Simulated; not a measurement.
# Cl2Cs2F8, PBE: a self-consistent calculation at fixed positions

Program: an electronic-structure code (development build), plane waves with its own PAW datasets. The cell is a known structure type with other elements put in, then strained and with its atoms displaced. It was generated, and needn't be a real material.

## Input

Lengths are in Å, energies in eV and positions fractional. Keys for the starting density, mixing and convergence are left out.

```yaml
crystal:
  lattice:
    - [0.001957, 6.287068, 0.035218]
    - [6.257183, 0.001957, 0.008201]
    - [3.122106, 3.11246, -5.625029]
  atoms:
    - { symbol: Cl, position: [0.519808, 0.046223, 0.988991] }
    - { symbol: Cl, position: [0.002165, 0.447147, 0.031323] }
    - { symbol: Cs, position: [0.295485, 0.219707, 0.473163] }
    - { symbol: Cs, position: [0.757873, 0.778913, 0.487785] }
    - { symbol: F, position: [0.745305, 0.260616, 0.802822] }
    - { symbol: F, position: [0.290319, 0.479059, 0.774456] }
    - { symbol: F, position: [0.499955, 0.939134, 0.762289] }
    - { symbol: F, position: [0.913798, 0.712816, 0.791193] }
    - { symbol: F, position: [0.714658, 0.530338, 0.195429] }
    - { symbol: F, position: [0.274414, 0.695138, 0.195449] }
    - { symbol: F, position: [0.996962, 0.236724, 0.2532] }
    - { symbol: F, position: [0.580135, 0.072877, 0.169116] }
kpoints:
  mp_grid: { grid: [3, 4, 3], shift: [0.5, 0.0, 0.5] }
magnetization:
  spin_polarized: false
scf:
  occupations: { method: fermi_dirac, width: 0.0714 }
  lower_state_search: "off"
hamiltonian:
  pseudopotentials: { kind: paw }
  xc: pbe
basis:
  ecutwfc: 420
```

## Result

- Free energy: -19958.1292 eV per cell, -1663.1774 eV per atom (its zero depends on the PAW datasets)
- Energy extrapolated to zero smearing: -19958.1292 eV per cell
- Valence electrons: 88
- k-points at the start of the run: 19
- Spin: not polarised

Electrons near each atom are the smooth valence density's integral over a sphere (radii in Å: Cl 1.28, Cs 1.40, F 0.96). The spheres may overlap, only waves up to 11 Å⁻¹ are summed, and the values aren't ionic charges.

| Atom | Electrons |
|---|---|
| Cl 1 | 7.53 |
| Cl 2 | 6.95 |
| Cs 3 | 6.74 |
| Cs 4 | 6.76 |
| F 5 | 6.84 |
| F 6 | 6.63 |
| F 7 | 6.64 |
| F 8 | 6.63 |
| F 9 | 6.63 |
| F 10 | 6.61 |
| F 11 | 6.85 |
| F 12 | 6.86 |

Long-wave Fourier components of the smooth valence density, as its integral over the cell times exp(-iG·r), in electrons:

| h k l | d, Å | Re | Im |
|---|---|---|---|
| 0 0 1 | 5.646 | 11.0 | -1.12 |
| 1 0 0 | 5.519 | -5.86 | 7.42 |
| 0 1 0 | 5.479 | -2.35 | -3.20 |
| 0 1 1 | 5.467 | -7.68 | -0.88 |
| 1 0 1 | 5.467 | -2.75 | 0.54 |
| 1 1 1 | 4.436 | -12.1 | -3.95 |
| 1 -1 0 | 4.434 | -15.8 | 4.35 |
| 1 1 0 | 3.505 | -14.8 | 3.58 |
| 1 -1 -1 | 3.497 | -22.0 | 0.58 |
| 1 -1 1 | 3.477 | -17.8 | 0.42 |
| 1 1 2 | 3.472 | -16.9 | 0.47 |
| 1 0 -1 | 3.246 | -1.25 | 5.80 |
| 0 1 -1 | 3.229 | 1.32 | -2.44 |
| 0 1 2 | 3.222 | 8.79 | -1.16 |

This state isn't known to be the ground state.
